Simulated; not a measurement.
# F6SnCu, r2SCAN +U: a self-consistent calculation at fixed positions

Program: an electronic-structure code (development build), plane waves with its own PAW datasets. The cell matches entry 8103869 of the Crystallography Open Database, at 1.030 times its volume per atom.

## Input

Lengths are in Å, energies in eV and positions fractional. Keys for the starting density, mixing and convergence are left out.

```yaml
crystal:
  lattice:
    - [5.55697376, 0.0, 0.0]
    - [-2.2864781, 4.6202556, 0.0]
    - [-0.23366959, -3.09935339, 4.31099179]
  atoms:
    - { symbol: F, position: [0.748, 0.118, 0.871] }
    - { symbol: F, position: [0.252, 0.882, 0.129] }
    - { symbol: F, position: [0.737, 0.876, 0.266] }
    - { symbol: F, position: [0.263, 0.124, 0.734] }
    - { symbol: Sn, position: [0.5, 0.0, 0.5] }
    - { symbol: Cu, position: [0.0, 0.0, 0.0] }
    - { symbol: F, position: [0.25, 0.497, 0.364] }
    - { symbol: F, position: [0.75, 0.503, 0.636] }
kpoints:
  mp_grid: { grid: [4, 5, 4], shift: [0.5, 0.5, 0.5] }
magnetization:
  spin_polarized: true
scf:
  occupations: { method: fermi_dirac, width: 0.0268 }
hamiltonian:
  pseudopotentials: { kind: paw }
  xc: r2scan
  hubbard:
    projectors: all-electron-ortho-atomic
    sites: [{ species: Cu, l: d, u_eff: 5.72 }]
basis:
  ecutwfc: 500
```

## Result

- Free energy: -17529.4127 eV per cell, -2191.1766 eV per atom (its zero depends on the PAW datasets)
- Energy extrapolated to zero smearing: -17529.4127 eV per cell
- Valence electrons: 75
- k-points at the start of the run: 40
- Spin: collinear
- Total spin moment of the cell: about 1.0 μB

Electrons near each atom are the smooth valence density's integral over a sphere (radii in Å: F 0.96, Sn 1.40, Cu 1.40). The spheres may overlap, only waves up to 11 Å⁻¹ are summed, and the values aren't ionic charges. The spin moments are the program's own, from other spheres that don't overlap.

| Atom | Electrons | Spin moment, μB |
|---|---|---|
| F 1 | 6.77 | 0.02 |
| F 2 | 6.77 | 0.02 |
| F 3 | 6.76 | 0.00 |
| F 4 | 6.76 | 0.00 |
| Sn 5 | 12.81 | 0.00 |
| Cu 6 | 18.49 | 0.87 |
| F 7 | 6.77 | 0.03 |
| F 8 | 6.77 | 0.03 |

Eigenvalues of the Hubbard occupation matrices (spin up; spin down):

- Cu 6 3d: 0.99 0.99 0.99 0.99 1.00; 0.13 0.99 0.99 1.00 1.00

Long-wave Fourier components of the smooth valence density, as its integral over the cell times exp(-iG·r), in electrons:

| h k l | d, Å | Re | Im |
|---|---|---|---|
| 1 0 0 | 4.675 | 4.83 | 0.00 |
| 0 1 -1 | 4.357 | 5.04 | 0.00 |
| 0 0 1 | 4.311 | 5.25 | 0.00 |
| 1 -1 0 | 4.252 | 5.86 | 0.00 |
| 1 0 -1 | 3.912 | 31.0 | 0.00 |
| 0 1 0 | 3.751 | 30.2 | 0.00 |
| 1 -1 1 | 3.749 | 30.0 | 0.00 |
| 1 1 -1 | 2.820 | 18.1 | 0.00 |
| 2 -1 0 | 2.762 | 15.6 | 0.00 |
| 1 0 1 | 2.734 | 16.1 | 0.00 |
| 0 1 -2 | 2.655 | 9.03 | 0.00 |
| 1 -1 -1 | 2.607 | 5.03 | 0.00 |
| 1 -2 1 | 2.577 | 5.66 | 0.00 |
| 2 0 -1 | 2.437 | 8.26 | 0.00 |

This state isn't known to be the ground state.
